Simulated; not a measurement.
# C6Al4Zr3, a composed functional: a self-consistent calculation at fixed positions

Program: an electronic-structure code (development build), plane waves with its own PAW datasets. The cell matches entry 1528899 of the Crystallography Open Database, at 0.976 times its volume per atom.

## Input

Lengths are in Å, energies in eV and positions fractional. Keys for the starting density, mixing and convergence are left out.

```yaml
crystal:
  lattice:
    - [1.645832, 2.850653, 0.0]
    - [-1.645832, 2.850653, 0.0]
    - [0.0, -1.900438, 16.195725]
  atoms:
    - { symbol: C, position: [0.0, 0.0, 0.0] }
    - { symbol: Al, position: [0.5362, 0.5362, 0.6086] }
    - { symbol: C, position: [0.3871, 0.3871, 0.1613] }
    - { symbol: Zr, position: [0.9173, 0.9173, 0.7519] }
    - { symbol: C, position: [0.2194, 0.2194, 0.6582] }
    - { symbol: Al, position: [0.4474, 0.4474, 0.3422] }
    - { symbol: C, position: [0.6091, 0.6091, 0.8273] }
    - { symbol: C, position: [0.4976, 0.4976, 0.4928] }
    - { symbol: Al, position: [0.0731, 0.0731, 0.2193] }
    - { symbol: C, position: [0.112, 0.112, 0.336] }
    - { symbol: Al, position: [0.1545, 0.1545, 0.4635] }
    - { symbol: Zr, position: [0.3047, 0.3047, 0.9141] }
    - { symbol: Zr, position: [0.6925, 0.6925, 0.0775] }
kpoints:
  mp_grid: { grid: [6, 6, 2], shift: [0.0, 0.0, 0.0] }
magnetization:
  spin_polarized: false
scf:
  occupations: { method: fermi_dirac }
  lower_state_search: "off"
hamiltonian:
  pseudopotentials: { kind: paw }
  xc: { exchange: rpw86, correlation: lda }
basis:
  ecutwfc: 420
```

## Result

- Free energy: -16610.9260 eV per cell, -1277.7635 eV per atom (its zero depends on the PAW datasets)
- Energy extrapolated to zero smearing: -16610.8919 eV per cell
- Valence electrons: 72
- k-points at the start of the run: 26
- Spin: not polarised

Electrons near each atom are the smooth valence density's integral over a sphere (radii in Å: C 1.06, Al 1.40, Zr 1.40). The spheres may overlap, only waves up to 11 Å⁻¹ are summed, and the values aren't ionic charges.

| Atom | Electrons |
|---|---|
| C 1 | 4.01 |
| Al 2 | 2.98 |
| C 3 | 4.03 |
| Zr 4 | 10.33 |
| C 5 | 4.00 |
| Al 6 | 3.21 |
| C 7 | 4.02 |
| C 8 | 4.18 |
| Al 9 | 2.92 |
| C 10 | 4.37 |
| Al 11 | 3.10 |
| Zr 12 | 10.29 |
| Zr 13 | 10.38 |

Long-wave Fourier components of the smooth valence density, as the integral over the cell of the density times exp(-iG·r), in electrons:

| h k l | d, Å | Re | Im |
|---|---|---|---|
| 0 0 1 | 16.196 | 14.2 | 8.06 |
| 0 0 2 | 8.098 | 0.33 | 0.81 |
| 0 0 3 | 5.399 | 0.47 | -8.51 |
| 0 0 4 | 4.049 | -0.38 | -0.93 |
| 0 0 5 | 3.239 | -8.90 | 4.32 |
| 1 0 0 | 2.846 | -0.63 | -2.04 |
| 0 1 0 | 2.846 | -0.63 | -2.04 |
| 1 1 -1 | 2.846 | -0.63 | 2.04 |
| 1 0 -1 | 2.831 | -0.92 | -0.69 |
| 1 1 0 | 2.831 | -0.92 | 0.69 |
| 0 1 -1 | 2.831 | -0.92 | -0.69 |
| 1 0 1 | 2.775 | -1.24 | 5.55 |
| 1 1 -2 | 2.775 | -1.24 | -5.55 |
| 0 1 1 | 2.775 | -1.24 | 5.55 |

This state isn't known to be the ground state.
